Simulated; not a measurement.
# TlSc3B, a composed functional: a self-consistent calculation at fixed positions

Program: an electronic-structure code (development build), plane waves with its own PAW datasets. The cell matches entry 1511325 of the Crystallography Open Database, at 1.036 times its volume per atom.

## Input

Lengths are in Å, energies in eV and positions fractional. Keys for the starting density, mixing and convergence are left out.

```yaml
crystal:
  lattice:
    - [4.573739, 0.0, 0.0]
    - [0.0, 4.573739, 0.0]
    - [0.0, 0.0, 4.573739]
  atoms:
    - { symbol: Tl, position: [0.0, 0.0, 0.0] }
    - { symbol: Sc, position: [0.0, 0.5, 0.5] }
    - { symbol: Sc, position: [0.5, 0.0, 0.5] }
    - { symbol: Sc, position: [0.5, 0.5, 0.0] }
    - { symbol: B, position: [0.5, 0.5, 0.5] }
kpoints:
  mp_grid: { grid: [2, 2, 2], shift: [0, 0, 0] }
magnetization:
  spin_polarized: false
scf:
  occupations: { method: fermi_dirac }
hamiltonian:
  pseudopotentials: { kind: paw }
  xc:
    exchange: pbe
    correlation: pbe
    exx: { coeff: 0.246, omega: 0.152 }
basis:
  ecutwfc: 420
```

## Result

The hybrid ran on the mesh above. Its free energy and density were then corrected to a 4×4×4 mesh, by adding the change that a PBE run showed between the two meshes.

- Free energy: -18013.7214 eV per cell, -3602.7443 eV per atom (its zero depends on the PAW datasets)
- Valence electrons: 49
- k-points at the start of the run: 4
- Spin: not polarised

Electrons near each atom are the smooth valence density's integral over a sphere (radii in Å: Tl 1.40, Sc 1.40, B 1.15). The spheres may overlap, only waves up to 11 Å⁻¹ are summed, and the values aren't ionic charges.

| Atom | Electrons |
|---|---|
| Tl 1 | 11.46 |
| Sc 2 | 9.59 |
| Sc 3 | 9.59 |
| Sc 4 | 9.59 |
| B 5 | 3.07 |

Long-wave Fourier components of the smooth valence density, as its integral over the cell times exp(-iG·r), in electrons:

| h k l | d, Å | Re | Im |
|---|---|---|---|
| 0 0 1 | 4.574 | -0.96 | 0.00 |
| 0 1 0 | 4.574 | -0.96 | 0.00 |
| 1 0 0 | 4.574 | -0.96 | 0.00 |
| 0 1 1 | 3.234 | 2.67 | 0.00 |
| 0 1 -1 | 3.234 | 2.67 | 0.00 |
| 1 0 1 | 3.234 | 2.67 | 0.00 |
| 1 0 -1 | 3.234 | 2.67 | 0.00 |
| 1 1 0 | 3.234 | 2.67 | 0.00 |
| 1 -1 0 | 3.234 | 2.67 | 0.00 |
| 1 1 1 | 2.641 | 21.4 | 0.00 |
| 1 1 -1 | 2.641 | 21.4 | 0.00 |
| 1 -1 1 | 2.641 | 21.4 | 0.00 |
| 1 -1 -1 | 2.641 | 21.4 | 0.00 |
| 0 0 2 | 2.287 | 19.8 | 0.00 |

This state isn't known to be the ground state.
